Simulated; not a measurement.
# Ni2Ti2O6, PBE +U: a self-consistent calculation at fixed positions

Program: an electronic-structure code (development build), plane waves with its own PAW datasets. The cell matches entry 9007389 of the Crystallography Open Database, at 1.045 times its volume per atom.

## Input

Lengths are in Å, energies in eV and positions fractional. Keys for the starting density, mixing and convergence are left out.

```yaml
crystal:
  lattice:
    - [2.55335863, 1.47418012, 4.66564246]
    - [-2.55335863, 1.47418012, 4.66564246]
    - [0.0, -2.94836023, 4.66564246]
  atoms:
    - { symbol: Ni, position: [0.3506, 0.3506, 0.3506], spin: 2.0 }
    - { symbol: Ni, position: [0.6494, 0.6494, 0.6494], spin: -2.0 }
    - { symbol: Ti, position: [0.1445, 0.1445, 0.1445], spin: 1.0 }
    - { symbol: Ti, position: [0.8555, 0.8555, 0.8555], spin: -1.0 }
    - { symbol: O, position: [0.5606, 0.9482, 0.2277] }
    - { symbol: O, position: [0.2277, 0.5606, 0.9482] }
    - { symbol: O, position: [0.9482, 0.2277, 0.5606] }
    - { symbol: O, position: [0.4394, 0.0518, 0.7723] }
    - { symbol: O, position: [0.7723, 0.4394, 0.0518] }
    - { symbol: O, position: [0.0518, 0.7723, 0.4394] }
kpoints:
  mp_grid: { grid: [4, 4, 4], shift: [0.0, 0.0, 0.0] }
magnetization:
  spin_polarized: true
scf:
  occupations: { method: fermi_dirac }
hamiltonian:
  pseudopotentials: { kind: paw }
  xc: pbe
  hubbard:
    projectors: all-electron-ortho-atomic
    sites:
      - { species: Ni, l: d, u: 3.18, j: 0.46 }
      - { species: Ti, l: d, u: 3.26, j: 0.94 }
basis:
  ecutwfc: 420
```

## Result

- Free energy: -20084.5077 eV per cell, -2008.4508 eV per atom (its zero depends on the PAW datasets)
- Energy extrapolated to zero smearing: -20084.5077 eV per cell
- Valence electrons: 96
- k-points at the start of the run: 14
- Spin: collinear
- Total spin moment of the cell: about 0.0 μB

Electrons near each atom are the smooth valence density's integral over a sphere (radii in Å: Ni 1.38, Ti 1.40, O 0.95). The spheres may overlap, only waves up to 11 Å⁻¹ are summed, and the values aren't ionic charges. The spin moments are the program's own, from other spheres that don't overlap.

| Atom | Electrons | Spin moment, μB |
|---|---|---|
| Ni 1 | 17.42 | 1.64 |
| Ni 2 | 17.42 | -1.64 |
| Ti 3 | 11.85 | -0.01 |
| Ti 4 | 11.85 | 0.01 |
| O 5 | 5.74 | 0.00 |
| O 6 | 5.74 | 0.00 |
| O 7 | 5.74 | 0.00 |
| O 8 | 5.74 | 0.00 |
| O 9 | 5.74 | 0.00 |
| O 10 | 5.74 | 0.00 |

Long-wave Fourier components of the smooth valence density, as its integral over the cell times exp(-iG·r), in electrons:

| h k l | d, Å | Re | Im |
|---|---|---|---|
| 1 1 1 | 4.666 | 9.93 | 0.00 |
| 0 0 1 | 4.217 | -5.47 | 0.00 |
| 0 1 0 | 4.217 | -5.47 | 0.00 |
| 1 0 0 | 4.217 | -5.47 | 0.00 |
| 1 1 0 | 3.739 | -15.9 | 0.00 |
| 0 1 1 | 3.739 | -15.9 | 0.00 |
| 1 0 1 | 3.739 | -15.9 | 0.00 |
| 1 1 2 | 2.744 | -30.3 | 0.00 |
| 1 2 1 | 2.744 | -30.3 | 0.00 |
| 2 1 1 | 2.744 | -30.3 | 0.00 |
| 0 1 -1 | 2.553 | 25.7 | 0.00 |
| 1 0 -1 | 2.553 | 25.7 | 0.00 |
| 1 -1 0 | 2.553 | 25.7 | 0.00 |
| 2 1 2 | 2.365 | -2.37 | 0.00 |

This state isn't known to be the ground state.
